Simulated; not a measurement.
# PB, r2SCANh: a self-consistent calculation at fixed positions

Program: an electronic-structure code (development build), plane waves with its own PAW datasets. The cell is strained, with displaced atoms. It was generated, and needn't be a real material.

## Input

Lengths are in Å, energies in eV and positions fractional. Keys for the starting density, mixing and convergence are left out.

```yaml
crystal:
  lattice:
    - [0.029226, 2.261914, 2.218945]
    - [2.188746, 0.014321, 2.23385]
    - [2.193994, 2.282067, 0.009072]
  atoms:
    - { symbol: P, position: [0.27125, 0.298511, 0.193053] }
    - { symbol: B, position: [0.979959, 0.059558, 0.969892] }
kpoints:
  mp_grid: { grid: [4, 4, 4], shift: [0, 0, 0] }
magnetization:
  spin_polarized: false
scf:
  occupations: { method: fermi_dirac }
hamiltonian:
  pseudopotentials: { kind: paw }
  xc: r2scanh
basis:
  ecutwfc: 500
```

## Result

The hybrid ran on the mesh above. Its free energy and density were then corrected to a 7×7×7 mesh, by adding the change that an r2SCAN run showed between the two meshes.

- Free energy: -916.3687 eV per cell, -458.1844 eV per atom (its zero depends on the PAW datasets)
- Valence electrons: 8
- k-points at the start of the run: 36
- Spin: not polarised

Electrons near each atom are the smooth valence density's integral over a sphere (radii in Å: P 1.39, B 1.15). The spheres may overlap, only waves up to 11 Å⁻¹ are summed, and the values aren't ionic charges.

| Atom | Electrons |
|---|---|
| P 1 | 5.41 |
| B 2 | 3.50 |

Long-wave Fourier components of the smooth valence density, as its integral over the cell times exp(-iG·r), in electrons:

| h k l | d, Å | Re | Im |
|---|---|---|---|
| 1 1 1 | 2.584 | 1.29 | 1.16 |
| 0 0 1 | 2.570 | 1.56 | -0.91 |
| 0 1 0 | 2.562 | 0.72 | -1.57 |
| 1 0 0 | 2.539 | 1.00 | -1.02 |
| 1 0 1 | 2.265 | 0.04 | 0.10 |
| 1 1 0 | 2.222 | 0.13 | 0.11 |
| 0 1 1 | 2.176 | 0.09 | -0.17 |
| 0 1 -1 | 1.588 | 0.02 | 0.01 |
| 2 1 1 | 1.584 | -0.07 | 0.06 |
| 1 1 2 | 1.582 | 0.01 | -0.02 |
| 1 2 1 | 1.563 | -0.03 | 0.01 |
| 1 -1 0 | 1.557 | -0.12 | 0.01 |
| 1 0 -1 | 1.546 | -0.08 | 0.09 |
| 2 1 2 | 1.365 | -0.17 | 0.28 |

This state isn't known to be the ground state.
